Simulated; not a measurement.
# Bi2YIO4, a composed functional: a self-consistent calculation at fixed positions

Program: an electronic-structure code (development build), plane waves with its own PAW datasets. The cell matches entry 1526549 of the Crystallography Open Database, at 0.997 times its volume per atom.

## Input

Lengths are in Å, energies in eV and positions fractional. Keys for the starting density, mixing and convergence are left out.

```yaml
crystal:
  lattice:
    - [3.893969, 0.0, 0.0]
    - [0.0, 3.893969, 0.0]
    - [0.0, 0.0, 9.542856]
  atoms:
    - { symbol: Bi, position: [0.5, 0.5, 0.7414] }
    - { symbol: Bi, position: [0.5, 0.5, 0.2586] }
    - { symbol: "Y", position: [0.0, 0.0, 0.0] }
    - { symbol: I, position: [0.0, 0.0, 0.5] }
    - { symbol: O, position: [0.5, 0.0, 0.858] }
    - { symbol: O, position: [0.0, 0.5, 0.858] }
    - { symbol: O, position: [0.5, 0.0, 0.142] }
    - { symbol: O, position: [0.0, 0.5, 0.142] }
kpoints:
  mp_grid: { grid: [5, 5, 2], shift: [0.0, 0.0, 0.0] }
magnetization:
  spin_polarized: false
scf:
  occupations: { method: cold, width: 0.2236 }
  lower_state_search: "off"
hamiltonian:
  pseudopotentials: { kind: paw }
  xc: { exchange: { b88: 0.59, slater: 0.41 }, correlation: pbe }
basis:
  ecutwfc: 420
```

## Result

- Free energy: -37988.6710 eV per cell, -4748.5839 eV per atom (its zero depends on the PAW datasets)
- Energy extrapolated to zero smearing: -37988.6710 eV per cell
- Valence electrons: 82
- k-points at the start of the run: 12
- Spin: not polarised

Electrons near each atom are the smooth valence density's integral over a sphere (radii in Å: Bi 1.40, Y 1.40, I 1.40, O 0.95). The spheres may overlap, only waves up to 11 Å⁻¹ are summed, and the values aren't ionic charges.

| Atom | Electrons |
|---|---|
| Bi 1 | 12.74 |
| Bi 2 | 12.74 |
| Y 3 | 8.95 |
| I 4 | 15.10 |
| O 5 | 5.67 |
| O 6 | 5.67 |
| O 7 | 5.67 |
| O 8 | 5.67 |

Long-wave Fourier components of the smooth valence density, as the integral over the cell of the density times exp(-iG·r), in electrons:

| h k l | d, Å | Re | Im |
|---|---|---|---|
| 0 0 1 | 9.543 | 7.20 | 0.00 |
| 0 0 2 | 4.771 | -5.36 | 0.00 |
| 0 1 0 | 3.894 | -0.54 | 0.00 |
| 1 0 0 | 3.894 | -0.54 | 0.00 |
| 0 1 1 | 3.605 | -4.19 | 0.00 |
| 0 1 -1 | 3.605 | -4.19 | 0.00 |
| 1 0 1 | 3.605 | -4.19 | 0.00 |
| 1 0 -1 | 3.605 | -4.19 | 0.00 |
| 0 0 3 | 3.181 | -19.0 | 0.00 |
| 0 1 2 | 3.017 | 31.1 | 0.00 |
| 0 1 -2 | 3.017 | 31.1 | 0.00 |
| 1 0 2 | 3.017 | 31.1 | 0.00 |
| 1 0 -2 | 3.017 | 31.1 | 0.00 |
| 1 1 0 | 2.753 | 11.3 | 0.00 |

This state isn't known to be the ground state.
